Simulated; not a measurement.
# F, a composed functional: a self-consistent calculation at fixed positions

Program: an electronic-structure code (development build), plane waves with its own PAW datasets. The system is an isolated atom, molecule or cluster in a periodic box.

## Input

Lengths are in Å, energies in eV and positions fractional. Keys for the starting density, mixing and convergence are left out.

```yaml
crystal:
  lattice:
    - [9.017545, 0.0, 0.0]
    - [0.0, 10.0848, 0.0]
    - [0.0, 0.0, 9.246704]
  atoms:
    - { symbol: F, position: [0.100872, 0.724301, 0.0433] }
kpoints:
  mp_grid: { grid: [1, 1, 1], shift: [0.0, 0.0, 0.0] }
magnetization:
  spin_polarized: false
scf:
  occupations: { method: cold, width: 0.1101 }
  lower_state_search: "off"
hamiltonian:
  pseudopotentials: { kind: paw }
  xc: { exchange: { rpw86: 0.85, slater: 0.15 }, correlation: lyp }
basis:
  ecutwfc: 420
```

## Result

- Free energy: -806.9009 eV per cell, -806.9009 eV per atom (its zero depends on the PAW datasets)
- Energy extrapolated to zero smearing: -806.8915 eV per cell
- Valence electrons: 7
- k-points at the start of the run: 1
- Spin: not polarised

Electrons near each atom are the smooth valence density's integral over a sphere (radii in Å: F 0.96). The spheres may overlap, only waves up to 11 Å⁻¹ are summed, and the values aren't ionic charges.

| Atom | Electrons |
|---|---|
| F 1 | 6.22 |

Long-wave Fourier components of the smooth valence density, as its integral over the cell times exp(-iG·r), in electrons:

| h k l | d, Å | Re | Im |
|---|---|---|---|
| 0 1 0 | 10.085 | -1.09 | 6.72 |
| 0 0 1 | 9.247 | 6.52 | -1.82 |
| 1 0 0 | 9.018 | 5.45 | -4.00 |
| 0 1 1 | 6.816 | 0.73 | 6.55 |
| 0 1 -1 | 6.816 | -2.77 | 5.98 |
| 1 1 0 | 6.722 | 2.99 | 5.86 |
| 1 -1 0 | 6.722 | -4.70 | -4.61 |
| 1 0 1 | 6.456 | 4.04 | -5.15 |
| 1 0 -1 | 6.456 | 6.12 | -2.32 |
| 1 1 1 | 5.437 | 4.32 | 4.69 |
| 1 1 -1 | 5.437 | 1.27 | 6.25 |
| 1 -1 1 | 5.437 | -5.58 | -3.08 |
| 1 -1 -1 | 5.437 | -3.18 | -5.52 |
| 0 2 0 | 5.042 | -5.96 | -1.99 |

This state isn't known to be the ground state.
